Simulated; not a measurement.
# Lu2GaTaO6, r2SCANh: a self-consistent calculation at fixed positions

Program: an electronic-structure code (development build), plane waves with its own PAW datasets. The cell is a known structure type with other elements put in, at an estimated volume. It was generated, and needn't be a real material.

## Input

Lengths are in Å, energies in eV and positions fractional. Keys for the starting density, mixing and convergence are left out.

```yaml
crystal:
  lattice:
    - [0.0, 5.400027, 0.0]
    - [5.400027, 0.0, 0.0]
    - [2.700014, 2.700014, -3.823284]
  atoms:
    - { symbol: Lu, position: [0.75, 0.25, 0.5] }
    - { symbol: Lu, position: [0.25, 0.75, 0.5] }
    - { symbol: Ga, position: [0.0, 0.0, 0.0] }
    - { symbol: Ta, position: [0.5, 0.5, 0.0] }
    - { symbol: O, position: [0.2499, 0.2499, 0.5002] }
    - { symbol: O, position: [0.7501, 0.7501, 0.4998] }
    - { symbol: O, position: [0.2327, 0.2671, 0.0] }
    - { symbol: O, position: [0.2671, 0.7673, 0.0] }
    - { symbol: O, position: [0.7673, 0.7329, 0.0] }
    - { symbol: O, position: [0.7329, 0.2327, 0.0] }
kpoints:
  mp_grid: { grid: [2, 2, 3], shift: [0, 0, 0] }
magnetization:
  spin_polarized: false
scf:
  occupations: { method: fermi_dirac }
hamiltonian:
  pseudopotentials: { kind: paw }
  xc: r2scanh
total_charge: -1
basis:
  ecutwfc: 500
```

## Result

The hybrid ran on the mesh above. Its free energy and density were then corrected to a 4×4×5 mesh, by adding the change that an r2SCAN run showed between the two meshes.

- Free energy: -46616.1287 eV per cell, -4661.6129 eV per atom (its zero depends on the PAW datasets)
- Valence electrons: 113
- k-points at the start of the run: 8
- Spin: not polarised

Electrons near each atom are the smooth valence density's integral over a sphere (radii in Å: Lu 1.40, Ga 1.40, Ta 1.40, O 0.95). The spheres may overlap, only waves up to 11 Å⁻¹ are summed, and the values aren't ionic charges.

| Atom | Electrons |
|---|---|
| Lu 1 | 22.89 |
| Lu 2 | 22.89 |
| Ga 3 | 13.64 |
| Ta 4 | 12.96 |
| O 5 | 5.89 |
| O 6 | 5.89 |
| O 7 | 5.89 |
| O 8 | 5.89 |
| O 9 | 5.89 |
| O 10 | 5.89 |

Long-wave Fourier components of the smooth valence density, as its integral over the cell times exp(-iG·r), in electrons:

| h k l | d, Å | Re | Im |
|---|---|---|---|
| 0 1 1 | 4.411 | 1.47 | 0.00 |
| 1 0 1 | 4.411 | 1.47 | 0.00 |
| 0 1 0 | 4.411 | 1.47 | 0.00 |
| 1 0 0 | 4.411 | 1.46 | 0.00 |
| 0 0 1 | 3.823 | -10.2 | 0.00 |
| 1 1 1 | 3.818 | -10.5 | 0.00 |
| 1 -1 0 | 3.818 | -10.5 | 0.00 |
| 1 1 2 | 2.702 | 37.9 | 0.00 |
| 1 1 0 | 2.702 | 37.9 | 0.00 |
| 1 -1 1 | 2.702 | 37.9 | 0.00 |
| 1 -1 -1 | 2.702 | 37.9 | 0.00 |
| 0 2 1 | 2.700 | 38.5 | 0.00 |
| 2 0 1 | 2.700 | 38.5 | 0.00 |
| 0 1 2 | 2.305 | 3.12 | 0.00 |

This state isn't known to be the ground state.
